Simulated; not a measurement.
# BPd3Ce, a composed functional: a self-consistent calculation at fixed positions

Program: an electronic-structure code (development build), plane waves with its own PAW datasets. The cell is a known structure type with other elements put in, then strained and with its atoms displaced. It was generated, and needn't be a real material.

## Input

Lengths are in Å, energies in eV and positions fractional. Keys for the starting density, mixing and convergence are left out.

```yaml
crystal:
  lattice:
    - [4.234237, -0.033295, -0.065727]
    - [-0.033295, 4.22527, -0.123638]
    - [-0.065727, -0.123638, 4.472047]
  atoms:
    - { symbol: B, position: [0.510487, 0.483432, 0.48666] }
    - { symbol: Pd, position: [0.002179, 0.492916, 0.492555] }
    - { symbol: Pd, position: [0.485726, 0.017345, 0.514052] }
    - { symbol: Pd, position: [0.510329, 0.521586, 0.032252] }
    - { symbol: Ce, position: [0.970262, 0.012163, 0.024425] }
kpoints:
  mp_grid: { grid: [4, 4, 4], shift: [0.5, 0.0, 0.5] }
magnetization:
  spin_polarized: false
scf:
  occupations: { method: cold, width: 0.1152 }
  lower_state_search: "off"
hamiltonian:
  pseudopotentials: { kind: paw }
  xc:
    exchange: { pbe: { weight: 1.0, kappa: 1.242, mu: 0.2131 } }
    correlation: pbesol
basis:
  ecutwfc: 420
```

## Result

- Free energy: -27691.2054 eV per cell, -5538.2411 eV per atom (its zero depends on the PAW datasets)
- Energy extrapolated to zero smearing: -27691.1995 eV per cell
- Valence electrons: 69
- k-points at the start of the run: 32
- Spin: not polarised

Electrons near each atom are the smooth valence density's integral over a sphere (radii in Å: B 1.15, Pd 1.40, Ce 1.40). The spheres may overlap, only waves up to 11 Å⁻¹ are summed, and the values aren't ionic charges.

| Atom | Electrons |
|---|---|
| B 1 | 3.22 |
| Pd 2 | 17.56 |
| Pd 3 | 17.57 |
| Pd 4 | 17.51 |
| Ce 5 | 9.39 |

Long-wave Fourier components of the smooth valence density, as its integral over the cell times exp(-iG·r), in electrons:

| h k l | d, Å | Re | Im |
|---|---|---|---|
| 0 0 1 | 4.465 | -9.57 | -3.69 |
| 1 0 0 | 4.232 | -9.23 | 0.94 |
| 0 1 0 | 4.220 | -9.15 | -1.03 |
| 0 1 -1 | 3.158 | -5.70 | -0.16 |
| 1 0 -1 | 3.120 | -6.08 | 2.62 |
| 1 0 1 | 3.025 | -5.33 | 2.93 |
| 1 -1 0 | 3.014 | -5.70 | 0.14 |
| 0 1 1 | 2.983 | -5.07 | 6.47 |
| 1 1 0 | 2.963 | -6.02 | -1.88 |
| 1 1 -1 | 2.542 | 32.2 | 1.45 |
| 1 -1 1 | 2.520 | 31.8 | 0.12 |
| 1 -1 -1 | 2.477 | 30.3 | 5.89 |
| 1 1 1 | 2.401 | 29.3 | -4.24 |
| 0 0 2 | 2.232 | 27.8 | -4.67 |

This state isn't known to be the ground state.
